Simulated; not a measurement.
# OsTl, HSE06: a self-consistent calculation at fixed positions

Program: an electronic-structure code (development build), plane waves with its own PAW datasets. The cell is a known structure type with other elements put in, at an estimated volume. It was generated, and needn't be a real material.

## Input

Lengths are in Å, energies in eV and positions fractional. Keys for the starting density, mixing and convergence are left out.

```yaml
crystal:
  lattice:
    - [3.664728, 0.0, 0.0]
    - [0.0, 3.664728, 0.0]
    - [0.0, 0.0, 3.664728]
  atoms:
    - { symbol: Os, position: [0.0, 0.0, 0.0] }
    - { symbol: Tl, position: [0.5, 0.5, 0.5] }
kpoints:
  mp_grid: { grid: [3, 3, 3], shift: [0, 0, 0] }
magnetization:
  spin_polarized: false
scf:
  occupations: { method: fermi_dirac }
hamiltonian:
  pseudopotentials: { kind: paw }
  xc: hse06
basis:
  ecutwfc: 420
```

## Result

The hybrid ran on the mesh above. Its free energy and density were then corrected to a 5×5×5 mesh, by adding the change that a PBE run showed between the two meshes.

- Free energy: -22829.2517 eV per cell, -11414.6258 eV per atom (its zero depends on the PAW datasets)
- Valence electrons: 29
- k-points at the start of the run: 4
- Spin: not polarised

Electrons near each atom are the smooth valence density's integral over a sphere (radii in Å: Os 1.40, Tl 1.40). The spheres may overlap, only waves up to 11 Å⁻¹ are summed, and the values aren't ionic charges.

| Atom | Electrons |
|---|---|
| Os 1 | 14.27 |
| Tl 2 | 11.15 |

Long-wave Fourier components of the smooth valence density, as its integral over the cell times exp(-iG·r), in electrons:

| h k l | d, Å | Re | Im |
|---|---|---|---|
| 0 0 1 | 3.665 | 2.47 | 0.00 |
| 0 1 0 | 3.665 | 2.47 | 0.00 |
| 1 0 0 | 3.665 | 2.47 | 0.00 |
| 0 1 1 | 2.591 | 13.4 | 0.00 |
| 0 1 -1 | 2.591 | 13.4 | 0.00 |
| 1 0 1 | 2.591 | 13.4 | 0.00 |
| 1 0 -1 | 2.591 | 13.4 | 0.00 |
| 1 1 0 | 2.591 | 13.4 | 0.00 |
| 1 -1 0 | 2.591 | 13.4 | 0.00 |
| 1 1 1 | 2.116 | 1.47 | 0.00 |
| 1 1 -1 | 2.116 | 1.47 | 0.00 |
| 1 -1 1 | 2.116 | 1.47 | 0.00 |
| 1 -1 -1 | 2.116 | 1.47 | 0.00 |
| 0 0 2 | 1.832 | 7.45 | 0.00 |

This state isn't known to be the ground state.
